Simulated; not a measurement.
# NbCu3Se4, r2SCAN with spin-orbit coupling: a self-consistent calculation at fixed positions

Program: an electronic-structure code (development build), plane waves with its own PAW datasets. The cell is a known structure type with other elements put in, at an estimated volume. It was generated, and needn't be a real material.

## Input

Lengths are in Å, energies in eV and positions fractional. Keys for the starting density, mixing and convergence are left out.

```yaml
crystal:
  lattice:
    - [5.755374, 0.0, 0.0]
    - [0.0, 5.755374, 0.0]
    - [0.0, 0.0, 5.755374]
  atoms:
    - { symbol: Nb, position: [0.0, 0.0, 0.0] }
    - { symbol: Cu, position: [0.5, 0.0, 0.0] }
    - { symbol: Cu, position: [0.0, 0.5, 0.0] }
    - { symbol: Cu, position: [0.0, 0.0, 0.5] }
    - { symbol: Se, position: [0.235, 0.235, 0.235] }
    - { symbol: Se, position: [0.235, 0.765, 0.765] }
    - { symbol: Se, position: [0.765, 0.765, 0.235] }
    - { symbol: Se, position: [0.765, 0.235, 0.765] }
kpoints:
  mp_grid: { grid: [3, 3, 3], shift: [0.5, 0.5, 0.5] }
magnetization:
  noncollinear: true
  spin_orbit: true
scf:
  occupations: { method: fermi_dirac }
hamiltonian:
  pseudopotentials: { kind: paw_fr }
  xc: r2scan
basis:
  ecutwfc: 500
```

## Result

- Free energy: -46350.6853 eV per cell, -5793.8357 eV per atom (its zero depends on the PAW datasets)
- Energy extrapolated to zero smearing: -46350.6852 eV per cell
- Valence electrons: 134
- k-points at the start of the run: 4
- Spin: spinor wavefunctions, with every site's spin moment under 0.01 μB

Electrons near each atom are the smooth valence density's integral over a sphere (radii in Å: Nb 1.40, Cu 1.40, Se 1.40). The spheres may overlap, only waves up to 11 Å⁻¹ are summed, and the values aren't ionic charges.

| Atom | Electrons |
|---|---|
| Nb 1 | 11.79 |
| Cu 2 | 18.62 |
| Cu 3 | 18.62 |
| Cu 4 | 18.62 |
| Se 5 | 15.28 |
| Se 6 | 15.28 |
| Se 7 | 15.28 |
| Se 8 | 15.28 |

Long-wave Fourier components of the smooth valence density, as its integral over the cell times exp(-iG·r), in electrons:

| h k l | d, Å | Re | Im |
|---|---|---|---|
| 0 0 1 | 5.755 | 33.4 | 0.00 |
| 0 1 0 | 5.755 | 33.4 | 0.00 |
| 1 0 0 | 5.755 | 33.4 | 0.00 |
| 0 1 1 | 4.070 | -6.94 | 0.00 |
| 0 1 -1 | 4.070 | -6.94 | 0.00 |
| 1 0 1 | 4.070 | -6.94 | 0.00 |
| 1 0 -1 | 4.070 | -6.94 | 0.00 |
| 1 1 0 | 4.070 | -6.94 | 0.00 |
| 1 -1 0 | 4.070 | -6.94 | 0.00 |
| 1 1 1 | 3.323 | -38.0 | 45.7 |
| 1 1 -1 | 3.323 | -38.0 | -45.7 |
| 1 -1 1 | 3.323 | -38.0 | -45.7 |
| 1 -1 -1 | 3.323 | -38.0 | 45.7 |
| 0 0 2 | 2.878 | 7.79 | 0.00 |

This state isn't known to be the ground state.
